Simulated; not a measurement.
# B6Si, r2SCAN: a self-consistent calculation at fixed positions

Program: an electronic-structure code (development build), plane waves with its own PAW datasets. The cell is a known structure type with other elements put in, at an estimated volume, with no exact symmetry. It was generated, and needn't be a real material.

## Input

Lengths are in Å, energies in eV and positions fractional. Keys for the starting density, mixing and convergence are left out.

```yaml
crystal:
  lattice:
    - [4.13585771, -0.04799982, -0.0934669]
    - [-0.04799982, 3.98092843, 0.03254902]
    - [-0.0934669, 0.03254902, 4.10773229]
  atoms:
    - { symbol: B, position: [0.213703, 0.509278, 0.582371] }
    - { symbol: B, position: [0.519225, 0.180923, 0.518144] }
    - { symbol: B, position: [0.814863, 0.500147, 0.559672] }
    - { symbol: B, position: [0.488767, 0.854377, 0.522984] }
    - { symbol: B, position: [0.504688, 0.535476, 0.230971] }
    - { symbol: B, position: [0.483661, 0.478598, 0.791436] }
    - { symbol: Si, position: [0.976555, 0.976932, 0.04299] }
kpoints:
  mp_grid: { grid: [4, 5, 5], shift: [0.0, 0.5, 0.5] }
magnetization:
  spin_polarized: false
scf:
  occupations: { method: fermi_dirac }
  lower_state_search: "off"
hamiltonian:
  pseudopotentials: { kind: paw }
  xc: r2scan
basis:
  ecutwfc: 500
```

## Result

- Free energy: -1570.8297 eV per cell, -224.4042 eV per atom (its zero depends on the PAW datasets)
- Energy extrapolated to zero smearing: -1570.8182 eV per cell
- Valence electrons: 22
- k-points at the start of the run: 51
- Spin: not polarised

Electrons near each atom are the smooth valence density's integral over a sphere (radii in Å: B 1.15, Si 1.40). The spheres may overlap, only waves up to 11 Å⁻¹ are summed, and the values aren't ionic charges.

| Atom | Electrons |
|---|---|
| B 1 | 3.79 |
| B 2 | 3.98 |
| B 3 | 3.41 |
| B 4 | 3.79 |
| B 5 | 3.19 |
| B 6 | 3.93 |
| Si 7 | 2.54 |

Long-wave Fourier components of the smooth valence density, as its integral over the cell times exp(-iG·r), in electrons:

| h k l | d, Å | Re | Im |
|---|---|---|---|
| 1 0 0 | 4.132 | -5.06 | 0.07 |
| 0 0 1 | 4.104 | -5.13 | 1.77 |
| 0 1 0 | 3.980 | -4.07 | 0.27 |
| 1 0 -1 | 2.980 | 1.93 | 0.26 |
| 1 -1 0 | 2.900 | 0.89 | 0.17 |
| 0 1 1 | 2.879 | 1.61 | -1.06 |
| 1 0 1 | 2.848 | 2.55 | -0.20 |
| 0 1 -1 | 2.836 | 0.72 | 1.46 |
| 1 1 0 | 2.834 | 1.28 | 0.53 |
| 1 -1 -1 | 2.418 | 2.58 | 0.59 |
| 1 1 -1 | 2.354 | 2.58 | 0.23 |
| 1 -1 1 | 2.322 | 2.30 | -0.26 |
| 1 1 1 | 2.310 | 1.24 | -0.40 |
| 2 0 0 | 2.066 | 1.61 | 0.27 |

This state isn't known to be the ground state.
